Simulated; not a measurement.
# Al3Ce, a composed functional: a self-consistent calculation at fixed positions

Program: an electronic-structure code (development build), plane waves with its own PAW datasets. The cell is a known structure type with other elements put in, then strained and with its atoms displaced. It was generated, and needn't be a real material.

## Input

Lengths are in Å, energies in eV and positions fractional. Keys for the starting density, mixing and convergence are left out.

```yaml
crystal:
  lattice:
    - [3.944652, 0.009922, -0.035846]
    - [0.009922, 4.054343, 0.068507]
    - [-0.035846, 0.068507, 4.011678]
  atoms:
    - { symbol: Al, position: [0.996967, 0.485597, 0.505614] }
    - { symbol: Al, position: [0.506911, 0.996616, 0.500475] }
    - { symbol: Al, position: [0.498747, 0.503399, 0.980906] }
    - { symbol: Ce, position: [0.01146, 0.00534, 0.010237], spin: 1.0 }
kpoints:
  mp_grid: { grid: [5, 5, 5], shift: [0, 0, 0] }
magnetization:
  spin_polarized: true
scf:
  occupations: { method: methfessel_paxton, width: 0.022 }
hamiltonian:
  pseudopotentials: { kind: paw }
  xc: { exchange: pbe, correlation: pbe, exx: { coeff: 0.191 } }
basis:
  ecutwfc: 420
```

## Result

- Free energy: -8190.7517 eV per cell, -2047.6879 eV per atom (its zero depends on the PAW datasets)
- Energy extrapolated to zero smearing: -8190.7517 eV per cell
- Valence electrons: 21
- k-points at the start of the run: 63
- Spin: collinear
- Total spin moment of the cell: about 0.8 μB

Electrons near each atom are the smooth valence density's integral over a sphere (radii in Å: Al 1.40, Ce 1.40). The spheres may overlap, only waves up to 11 Å⁻¹ are summed, and the values aren't ionic charges. The spin moments are the program's own, from other spheres that don't overlap.

| Atom | Electrons | Spin moment, μB |
|---|---|---|
| Al 1 | 2.44 | 0.01 |
| Al 2 | 2.46 | 0.03 |
| Al 3 | 2.45 | 0.03 |
| Ce 4 | 9.86 | 0.65 |

Long-wave Fourier components of the smooth valence density, as its integral over the cell times exp(-iG·r), in electrons:

| h k l | d, Å | Re | Im |
|---|---|---|---|
| 0 1 0 | 4.053 | 5.73 | -0.30 |
| 0 0 1 | 4.010 | 5.65 | -0.24 |
| 1 0 0 | 3.944 | 5.57 | -0.43 |
| 0 1 1 | 2.900 | 3.75 | -0.44 |
| 1 0 -1 | 2.838 | 3.63 | -0.03 |
| 1 1 0 | 2.834 | 3.60 | -0.47 |
| 1 -1 0 | 2.819 | 3.59 | -0.08 |
| 0 1 -1 | 2.803 | 3.55 | 0.22 |
| 1 0 1 | 2.787 | 3.48 | -0.58 |
| 1 -1 -1 | 2.347 | 2.60 | 0.06 |
| 1 1 1 | 2.326 | 2.46 | -0.40 |
| 1 1 -1 | 2.303 | 2.37 | -0.10 |
| 1 -1 1 | 2.267 | 2.16 | -0.23 |
| 0 2 0 | 2.026 | 1.01 | -0.12 |

This state isn't known to be the ground state. An open f shell has many self-consistent states, and a run often ends in a higher one.
